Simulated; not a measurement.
# Ru2F4, a composed functional: a self-consistent calculation at fixed positions

Program: an electronic-structure code (development build), plane waves with its own PAW datasets. The cell is a known structure type with other elements put in, at an estimated volume. It was generated, and needn't be a real material.

## Input

Lengths are in Å, energies in eV and positions fractional. Keys for the starting density, mixing and convergence are left out.

```yaml
crystal:
  lattice:
    - [4.760457, 0.0, 0.0]
    - [0.0, 4.760457, 0.0]
    - [0.0, 0.0, 3.221425]
  atoms:
    - { symbol: Ru, position: [0.0, 0.0, 0.0], spin: 2.0 }
    - { symbol: Ru, position: [0.5, 0.5, 0.5], spin: 2.0 }
    - { symbol: F, position: [0.3052, 0.3052, 0.0] }
    - { symbol: F, position: [0.1948, 0.8052, 0.5] }
    - { symbol: F, position: [0.6948, 0.6948, 0.0] }
    - { symbol: F, position: [0.8052, 0.1948, 0.5] }
kpoints:
  mp_grid: { grid: [2, 2, 3], shift: [0, 0, 0] }
magnetization:
  spin_polarized: true
scf:
  occupations: { method: gaussian, width: 0.0572 }
hamiltonian:
  pseudopotentials: { kind: paw }
  xc: { preset: r2scan0, exx: 0.218 }
basis:
  ecutwfc: 500
```

## Result

The hybrid ran on the mesh above. Its free energy and density were then corrected to a 4×4×6 mesh, by adding the change that an r2SCAN run showed between the two meshes.

- Free energy: -15013.8174 eV per cell, -2502.3029 eV per atom (its zero depends on the PAW datasets)
- Valence electrons: 60
- k-points at the start of the run: 6
- Spin: collinear, with every site's spin moment under 0.01 μB

Electrons near each atom are the smooth valence density's integral over a sphere (radii in Å: Ru 1.40, F 0.96). The spheres may overlap, only waves up to 11 Å⁻¹ are summed, and the values aren't ionic charges.

| Atom | Electrons |
|---|---|
| Ru 1 | 15.15 |
| Ru 2 | 15.15 |
| F 3 | 6.81 |
| F 4 | 6.81 |
| F 5 | 6.81 |
| F 6 | 6.81 |

Long-wave Fourier components of the smooth valence density, as its integral over the cell times exp(-iG·r), in electrons:

| h k l | d, Å | Re | Im |
|---|---|---|---|
| 1 1 0 | 3.366 | 23.6 | 0.00 |
| 1 -1 0 | 3.366 | 23.6 | 0.00 |
| 0 1 1 | 2.668 | 10.4 | 0.00 |
| 0 1 -1 | 2.668 | 10.4 | 0.00 |
| 1 0 1 | 2.668 | 10.4 | 0.00 |
| 1 0 -1 | 2.668 | 10.4 | 0.00 |
| 0 2 0 | 2.380 | 0.73 | 0.00 |
| 2 0 0 | 2.380 | 0.73 | 0.00 |
| 1 1 1 | 2.327 | -16.2 | 0.00 |
| 1 1 -1 | 2.327 | -16.2 | 0.00 |
| 1 -1 1 | 2.327 | 16.2 | 0.00 |
| 1 -1 -1 | 2.327 | 16.2 | 0.00 |
| 1 2 0 | 2.129 | 10.2 | 0.00 |
| 1 -2 0 | 2.129 | -10.2 | 0.00 |

This state isn't known to be the ground state.
